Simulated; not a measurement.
# PtF5ClZn, r2SCANh: a self-consistent calculation at fixed positions

Program: an electronic-structure code (development build), plane waves with its own PAW datasets. The cell is a crystal's, with a point defect. It was generated, and needn't be a real material.

## Input

Lengths are in Å, energies in eV and positions fractional. Keys for the starting density, mixing and convergence are left out.

```yaml
crystal:
  lattice:
    - [2.622934, 4.549559, 0.000389]
    - [-2.63947, 4.559106, -0.011446]
    - [0.01646, -3.042127, 4.88818]
  atoms:
    - { symbol: Pt, position: [0.963753, 0.017916, 0.968139] }
    - { symbol: F, position: [0.214335, 0.679858, 0.727836] }
    - { symbol: F, position: [0.877432, 0.271289, 0.757693] }
    - { symbol: F, position: [0.64649, 0.858228, 0.759129] }
    - { symbol: F, position: [0.77002, 0.332511, 0.27488] }
    - { symbol: F, position: [0.153537, 0.764446, 0.265699] }
    - { symbol: Cl, position: [0.310549, 0.151598, 0.2717] }
    - { symbol: Zn, position: [0.503025, 0.48745, 0.501134] }
kpoints:
  mp_grid: { grid: [3, 3, 2], shift: [0, 0, 0] }
magnetization:
  spin_polarized: false
scf:
  occupations: { method: cold, width: 0.0829 }
hamiltonian:
  pseudopotentials: { kind: paw }
  xc: r2scanh
basis:
  ecutwfc: 500
```

## Result

The hybrid ran on the mesh above. Its free energy and density were then corrected to a 4×4×4 mesh, by adding the change that an r2SCAN run showed between the two meshes.

- Free energy: -20988.5664 eV per cell, -2623.5708 eV per atom (its zero depends on the PAW datasets)
- Valence electrons: 72
- k-points at the start of the run: 10
- Spin: not polarised

Electrons near each atom are the smooth valence density's integral over a sphere (radii in Å: Pt 1.40, F 0.96, Cl 1.28, Zn 1.40). The spheres may overlap, only waves up to 11 Å⁻¹ are summed, and the values aren't ionic charges.

| Atom | Electrons |
|---|---|
| Pt 1 | 17.46 |
| F 2 | 6.74 |
| F 3 | 6.73 |
| F 4 | 6.80 |
| F 5 | 6.74 |
| F 6 | 6.68 |
| Cl 7 | 6.74 |
| Zn 8 | 11.73 |

Long-wave Fourier components of the smooth valence density, as its integral over the cell times exp(-iG·r), in electrons:

| h k l | d, Å | Re | Im |
|---|---|---|---|
| 0 0 1 | 4.884 | 1.35 | 3.88 |
| 1 1 -1 | 4.352 | 3.04 | 1.09 |
| 0 1 0 | 4.351 | 4.60 | -1.22 |
| 1 0 0 | 4.348 | 8.06 | 2.76 |
| 0 1 -1 | 3.883 | 29.0 | -3.40 |
| 1 1 0 | 3.864 | 29.7 | -0.68 |
| 1 0 -1 | 3.860 | 27.9 | 2.17 |
| 1 1 -2 | 2.858 | 8.49 | -0.10 |
| 1 0 1 | 2.857 | 11.9 | 4.43 |
| 0 1 1 | 2.850 | 13.1 | 2.02 |
| 1 2 -1 | 2.634 | 9.82 | 1.68 |
| 1 -1 0 | 2.631 | 1.89 | 3.89 |
| 2 1 -1 | 2.626 | 3.54 | -2.33 |
| 0 1 -2 | 2.472 | -1.95 | -7.45 |

This state isn't known to be the ground state.
